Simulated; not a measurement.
# Cl2Na2Os2, r2SCANh: a self-consistent calculation at fixed positions

Program: an electronic-structure code (development build), plane waves with its own PAW datasets. The cell is a known structure type with other elements put in, then strained and with its atoms displaced. It was generated, and needn't be a real material.

## Input

Lengths are in Å, energies in eV and positions fractional. Keys for the starting density, mixing and convergence are left out.

```yaml
crystal:
  lattice:
    - [1.781355, 3.084872, -4.4e-05]
    - [-1.781364, 3.084877, 0.00089]
    - [-0.003052, 0.001597, 11.654554]
  atoms:
    - { symbol: Cl, position: [0.991786, 0.977817, 0.993505] }
    - { symbol: Cl, position: [0.022063, 0.996293, 0.499288] }
    - { symbol: Na, position: [0.310862, 0.342623, 0.252348] }
    - { symbol: Na, position: [0.65566, 0.665715, 0.749326] }
    - { symbol: Os, position: [0.670161, 0.647775, 0.099815] }
    - { symbol: Os, position: [0.337716, 0.322179, 0.603992] }
kpoints:
  mp_grid: { grid: [4, 4, 1], shift: [0, 0, 0] }
magnetization:
  spin_polarized: false
scf:
  occupations: { method: fermi_dirac }
hamiltonian:
  pseudopotentials: { kind: paw }
  xc: r2scanh
basis:
  ecutwfc: 500
```

## Result

The hybrid ran on the mesh above. Its free energy and density were then corrected to a 6×6×2 mesh, by adding the change that an r2SCAN run showed between the two meshes.

- Free energy: -27930.3577 eV per cell, -4655.0596 eV per atom (its zero depends on the PAW datasets)
- Valence electrons: 64
- k-points at the start of the run: 10
- Spin: not polarised

Electrons near each atom are the smooth valence density's integral over a sphere (radii in Å: Cl 1.28, Na 1.40, Os 1.40). The spheres may overlap, only waves up to 11 Å⁻¹ are summed, and the values aren't ionic charges.

| Atom | Electrons |
|---|---|
| Cl 1 | 6.39 |
| Cl 2 | 6.41 |
| Na 3 | 8.50 |
| Na 4 | 8.55 |
| Os 5 | 14.71 |
| Os 6 | 14.75 |

Long-wave Fourier components of the smooth valence density, as its integral over the cell times exp(-iG·r), in electrons:

| h k l | d, Å | Re | Im |
|---|---|---|---|
| 0 0 1 | 11.655 | 0.08 | 0.57 |
| 0 0 2 | 5.827 | 2.98 | -25.6 |
| 0 0 3 | 3.885 | 1.20 | 0.19 |
| 0 1 0 | 3.085 | -9.72 | -0.17 |
| 1 0 0 | 3.085 | -8.58 | -0.75 |
| 1 1 0 | 3.085 | -8.65 | -0.88 |
| 0 1 1 | 2.983 | -3.24 | 14.0 |
| 1 0 -1 | 2.983 | 2.58 | 14.7 |
| 1 1 1 | 2.982 | 2.71 | -11.5 |
| 1 0 1 | 2.982 | -1.94 | 11.8 |
| 0 1 -1 | 2.982 | 0.82 | 11.6 |
| 1 1 -1 | 2.982 | -1.00 | -12.0 |
| 0 0 4 | 2.914 | 5.22 | -8.99 |
| 0 1 2 | 2.727 | 9.36 | 8.78 |

This state isn't known to be the ground state.
